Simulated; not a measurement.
# N4Zr4, B3LYP: a self-consistent calculation at fixed positions

Program: an electronic-structure code (development build), plane waves with its own PAW datasets. The cell is a known structure type with other elements put in, then strained and with its atoms displaced. It was generated, and needn't be a real material.

## Input

Lengths are in Å, energies in eV and positions fractional. Keys for the starting density, mixing and convergence are left out.

```yaml
crystal:
  lattice:
    - [6.069559, -0.056413, -0.000769]
    - [-0.035572, 3.854639, -0.016433]
    - [-0.000621, -0.021053, 4.785957]
  atoms:
    - { symbol: "N", position: [0.04214, 0.205067, 0.624546] }
    - { symbol: "N", position: [0.437239, 0.731365, 0.087497] }
    - { symbol: "N", position: [0.514151, 0.270668, 0.915608] }
    - { symbol: "N", position: [0.978214, 0.811719, 0.344515] }
    - { symbol: Zr, position: [0.201162, 0.281114, 0.106242] }
    - { symbol: Zr, position: [0.342953, 0.705537, 0.650679] }
    - { symbol: Zr, position: [0.662174, 0.295157, 0.395596] }
    - { symbol: Zr, position: [0.842697, 0.672282, 0.853217] }
kpoints:
  mp_grid: { grid: [2, 3, 3], shift: [0, 0, 0] }
magnetization:
  spin_polarized: false
scf:
  occupations: { method: gaussian, width: 0.0178 }
hamiltonian:
  pseudopotentials: { kind: paw }
  xc: b3lyp
basis:
  ecutwfc: 420
```

## Result

The hybrid ran on the mesh above. Its free energy and density were then corrected to a 3×5×4 mesh, by adding the change that a BLYP run showed between the two meshes.

- Free energy: -18323.4909 eV per cell, -2290.4364 eV per atom (its zero depends on the PAW datasets)
- Valence electrons: 68
- k-points at the start of the run: 10
- Spin: not polarised

Electrons near each atom are the smooth valence density's integral over a sphere (radii in Å: N 1.02, Zr 1.40). The spheres may overlap, only waves up to 11 Å⁻¹ are summed, and the values aren't ionic charges.

| Atom | Electrons |
|---|---|
| N 1 | 4.67 |
| N 2 | 4.78 |
| N 3 | 4.80 |
| N 4 | 4.63 |
| Zr 5 | 10.22 |
| Zr 6 | 10.19 |
| Zr 7 | 10.00 |
| Zr 8 | 10.00 |

Long-wave Fourier components of the smooth valence density, as its integral over the cell times exp(-iG·r), in electrons:

| h k l | d, Å | Re | Im |
|---|---|---|---|
| 1 0 0 | 6.069 | -2.02 | -2.94 |
| 0 0 1 | 4.786 | 2.00 | 2.73 |
| 0 1 0 | 3.854 | -7.72 | -0.82 |
| 1 0 -1 | 3.759 | -1.40 | -4.05 |
| 1 0 1 | 3.757 | -1.86 | -3.59 |
| 1 -1 0 | 3.281 | 3.08 | -2.63 |
| 1 1 0 | 3.227 | 2.89 | -0.09 |
| 2 0 0 | 3.034 | -0.08 | 3.24 |
| 0 1 -1 | 3.014 | 5.06 | 2.55 |
| 0 1 1 | 2.989 | -9.78 | -2.04 |
| 1 -1 1 | 2.715 | 5.58 | -1.61 |
| 1 -1 -1 | 2.697 | 8.40 | 0.55 |
| 1 1 -1 | 2.685 | -15.5 | 1.51 |
| 1 1 1 | 2.666 | -9.23 | -0.47 |

This state isn't known to be the ground state.
